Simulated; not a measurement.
# Gd2Ir6Si4, PBE: a self-consistent calculation at fixed positions

Program: an electronic-structure code (development build), plane waves with its own PAW datasets. The cell is a known structure type with other elements put in, then strained and with its atoms displaced. It was generated, and needn't be a real material.

## Input

Lengths are in Å, energies in eV and positions fractional. Keys for the starting density, mixing and convergence are left out.

```yaml
crystal:
  lattice:
    - [-0.066281, -0.097629, 5.376836]
    - [3.669814, -4.948535, 2.73077]
    - [3.755915, 4.963158, -2.815769]
  atoms:
    - { symbol: Gd, position: [0.006348, 0.704284, 0.253241] }
    - { symbol: Gd, position: [0.021766, 0.2477, 0.750313] }
    - { symbol: Ir, position: [0.977042, 0.293017, 0.277158] }
    - { symbol: Ir, position: [0.502858, 0.231778, 0.239244] }
    - { symbol: Ir, position: [0.027047, 0.72307, 0.73432] }
    - { symbol: Ir, position: [0.478645, 0.772897, 0.777817] }
    - { symbol: Ir, position: [0.500718, 0.996213, 0.524624] }
    - { symbol: Ir, position: [0.523312, 0.5256, 0.016927] }
    - { symbol: Si, position: [0.234628, 0.901414, 0.031351] }
    - { symbol: Si, position: [0.63262, 0.578353, 0.419826] }
    - { symbol: Si, position: [0.748518, 0.072252, 0.914325] }
    - { symbol: Si, position: [0.36289, 0.469892, 0.589648] }
kpoints:
  mp_grid: { grid: [4, 3, 3], shift: [0.5, 0.5, 0.5] }
magnetization:
  spin_polarized: false
scf:
  occupations: { method: fermi_dirac }
  lower_state_search: "off"
hamiltonian:
  pseudopotentials: { kind: paw }
  xc: pbe
basis:
  ecutwfc: 420
```

## Result

- Free energy: -92811.2139 eV per cell, -7734.2678 eV per atom (its zero depends on the PAW datasets)
- Energy extrapolated to zero smearing: -92810.3290 eV per cell
- Valence electrons: 154
- k-points at the start of the run: 18
- Spin: not polarised

Electrons near each atom are the smooth valence density's integral over a sphere (radii in Å: Gd 1.40, Ir 1.40, Si 1.40). The spheres may overlap, only waves up to 11 Å⁻¹ are summed, and the values aren't ionic charges.

| Atom | Electrons |
|---|---|
| Gd 1 | 15.93 |
| Gd 2 | 15.83 |
| Ir 3 | 16.31 |
| Ir 4 | 16.06 |
| Ir 5 | 16.85 |
| Ir 6 | 16.57 |
| Ir 7 | 16.02 |
| Ir 8 | 16.28 |
| Si 9 | 4.89 |
| Si 10 | 4.24 |
| Si 11 | 4.11 |
| Si 12 | 4.62 |

Long-wave Fourier components of the smooth valence density, as its integral over the cell times exp(-iG·r), in electrons:

| h k l | d, Å | Re | Im |
|---|---|---|---|
| 0 0 1 | 5.929 | -0.26 | 1.71 |
| 0 1 0 | 5.910 | -6.98 | 3.59 |
| 0 1 -1 | 4.905 | 5.99 | -6.28 |
| 1 1 -1 | 4.784 | 3.88 | -6.05 |
| 1 0 0 | 4.644 | -2.15 | -2.40 |
| 1 0 -1 | 4.403 | -11.8 | 1.69 |
| 1 1 0 | 4.305 | -4.53 | -4.35 |
| 0 1 1 | 3.712 | -37.5 | 12.0 |
| 1 1 -2 | 3.328 | -2.50 | -5.38 |
| 1 2 -1 | 3.279 | 4.75 | 8.32 |
| 1 -1 0 | 3.227 | -13.1 | 0.76 |
| 1 0 1 | 3.194 | 2.36 | 0.60 |
| 0 1 -2 | 2.996 | 4.29 | 3.38 |
| 0 2 -1 | 2.989 | 1.74 | -1.67 |

This state isn't known to be the ground state.
